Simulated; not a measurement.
# P2Cu3Zr3, a composed functional: a self-consistent calculation at fixed positions

Program: an electronic-structure code (development build), plane waves with its own PAW datasets. The cell is disordered. It was generated, and needn't be a real material.

## Input

Lengths are in Å, energies in eV and positions fractional. Keys for the starting density, mixing and convergence are left out.

```yaml
crystal:
  lattice:
    - [4.629678, -0.868286, -0.003352]
    - [-0.165606, 5.186286, 0.244935]
    - [0.376606, 0.284146, 5.787966]
  atoms:
    - { symbol: P, position: [0.654602, 0.408887, 0.361155] }
    - { symbol: P, position: [0.024964, 0.234402, 0.427836] }
    - { symbol: Cu, position: [0.732548, 0.226205, 0.76992] }
    - { symbol: Cu, position: [0.369534, 0.987898, 0.510248] }
    - { symbol: Cu, position: [0.369654, 0.167947, 0.102568] }
    - { symbol: Zr, position: [0.802204, 0.751943, 0.650941] }
    - { symbol: Zr, position: [0.803636, 0.90286, 0.147072] }
    - { symbol: Zr, position: [0.254605, 0.643234, 0.958027] }
kpoints:
  mp_grid: { grid: [4, 4, 3], shift: [0.5, 0.0, 0.5] }
magnetization:
  spin_polarized: false
scf:
  occupations: { method: fermi_dirac }
  lower_state_search: "off"
hamiltonian:
  pseudopotentials: { kind: paw }
  xc:
    exchange: { pbe: { weight: 1.0, kappa: 0.656, mu: 0.2006 } }
    correlation: pbe
total_charge: -1
basis:
  ecutwfc: 420
```

## Result

- Free energy: -33841.7528 eV per cell, -4230.2191 eV per atom (its zero depends on the PAW datasets)
- Energy extrapolated to zero smearing: -33841.6392 eV per cell
- Valence electrons: 104
- k-points at the start of the run: 24
- Spin: not polarised

Electrons near each atom are the smooth valence density's integral over a sphere (radii in Å: P 1.39, Cu 1.40, Zr 1.40). The spheres may overlap, only waves up to 11 Å⁻¹ are summed, and the values aren't ionic charges.

| Atom | Electrons |
|---|---|
| P 1 | 5.00 |
| P 2 | 5.03 |
| Cu 3 | 18.88 |
| Cu 4 | 18.92 |
| Cu 5 | 18.95 |
| Zr 6 | 10.43 |
| Zr 7 | 10.37 |
| Zr 8 | 10.14 |

Long-wave Fourier components of the smooth valence density, as its integral over the cell times exp(-iG·r), in electrons:

| h k l | d, Å | Re | Im |
|---|---|---|---|
| 0 0 1 | 5.765 | 2.40 | 6.15 |
| 0 1 0 | 5.043 | 27.5 | -14.4 |
| 1 0 0 | 4.586 | -18.0 | 2.05 |
| 0 1 1 | 4.017 | -8.42 | -12.9 |
| 1 -1 0 | 3.844 | -14.5 | -18.6 |
| 1 0 1 | 3.731 | -18.1 | 0.32 |
| 0 1 -1 | 3.607 | -9.75 | -1.64 |
| 1 0 -1 | 3.463 | 18.8 | -7.12 |
| 1 -1 -1 | 3.226 | 12.8 | 24.6 |
| 1 -1 1 | 3.171 | 1.43 | -13.4 |
| 1 1 0 | 3.071 | -10.2 | 4.58 |
| 0 0 2 | 2.882 | 6.62 | -16.9 |
| 1 1 1 | 2.852 | 4.92 | 39.6 |
| 0 1 2 | 2.628 | 8.89 | -2.99 |

This state isn't known to be the ground state.
